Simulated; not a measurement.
# K2Pt6RhNa, PBE: a self-consistent calculation at fixed positions

Program: an electronic-structure code (development build), plane waves with its own PAW datasets. The cell is a known structure type with other elements put in, at an estimated volume. It was generated, and needn't be a real material.

## Input

Lengths are in Å, energies in eV and positions fractional. Keys for the starting density, mixing and convergence are left out.

```yaml
crystal:
  lattice:
    - [0.0, 4.402578, 4.402578]
    - [4.402578, 0.0, 4.402578]
    - [4.402578, 4.402578, 0.0]
  atoms:
    - { symbol: K, position: [0.25, 0.25, 0.25] }
    - { symbol: K, position: [0.75, 0.75, 0.75] }
    - { symbol: Pt, position: [0.762, 0.238, 0.238] }
    - { symbol: Pt, position: [0.238, 0.762, 0.238] }
    - { symbol: Pt, position: [0.238, 0.762, 0.762] }
    - { symbol: Pt, position: [0.762, 0.238, 0.762] }
    - { symbol: Pt, position: [0.238, 0.238, 0.762] }
    - { symbol: Pt, position: [0.762, 0.762, 0.238] }
    - { symbol: Rh, position: [0.0, 0.0, 0.0] }
    - { symbol: Na, position: [0.5, 0.5, 0.5] }
kpoints:
  mp_grid: { grid: [4, 4, 4], shift: [0.0, 0.0, 0.0] }
magnetization:
  spin_polarized: false
scf:
  occupations: { method: fermi_dirac }
  lower_state_search: "off"
hamiltonian:
  pseudopotentials: { kind: paw }
  xc: pbe
basis:
  ecutwfc: 420
```

## Result

- Free energy: -86082.9352 eV per cell, -8608.2935 eV per atom (its zero depends on the PAW datasets)
- Energy extrapolated to zero smearing: -86082.7769 eV per cell
- Valence electrons: 152
- k-points at the start of the run: 8
- Spin: not polarised

Electrons near each atom are the smooth valence density's integral over a sphere (radii in Å: K 1.40, Pt 1.40, Rh 1.40, Na 1.40). The spheres may overlap, only waves up to 11 Å⁻¹ are summed, and the values aren't ionic charges.

| Atom | Electrons |
|---|---|
| K 1 | 8.06 |
| K 2 | 8.06 |
| Pt 3 | 17.38 |
| Pt 4 | 17.38 |
| Pt 5 | 17.38 |
| Pt 6 | 17.38 |
| Pt 7 | 17.38 |
| Pt 8 | 17.38 |
| Rh 9 | 19.70 |
| Na 10 | 10.00 |

Long-wave Fourier components of the smooth valence density, as its integral over the cell times exp(-iG·r), in electrons:

| h k l | d, Å | Re | Im |
|---|---|---|---|
| 0 0 1 | 5.084 | 13.1 | 0.00 |
| 0 1 0 | 5.084 | 13.1 | 0.00 |
| 1 0 0 | 5.084 | 13.1 | 0.00 |
| 1 1 1 | 5.084 | 13.1 | 0.00 |
| 0 1 1 | 4.403 | 36.1 | 0.00 |
| 1 0 1 | 4.403 | 36.1 | 0.00 |
| 1 1 0 | 4.403 | 36.1 | 0.00 |
| 0 1 -1 | 3.113 | 6.06 | 0.00 |
| 1 0 -1 | 3.113 | 6.06 | 0.00 |
| 1 1 2 | 3.113 | 6.06 | 0.00 |
| 1 2 1 | 3.113 | 6.06 | 0.00 |
| 1 -1 0 | 3.113 | 6.06 | 0.00 |
| 2 1 1 | 3.113 | 6.06 | 0.00 |
| 0 1 2 | 2.655 | 1.90 | 0.00 |

This state isn't known to be the ground state.
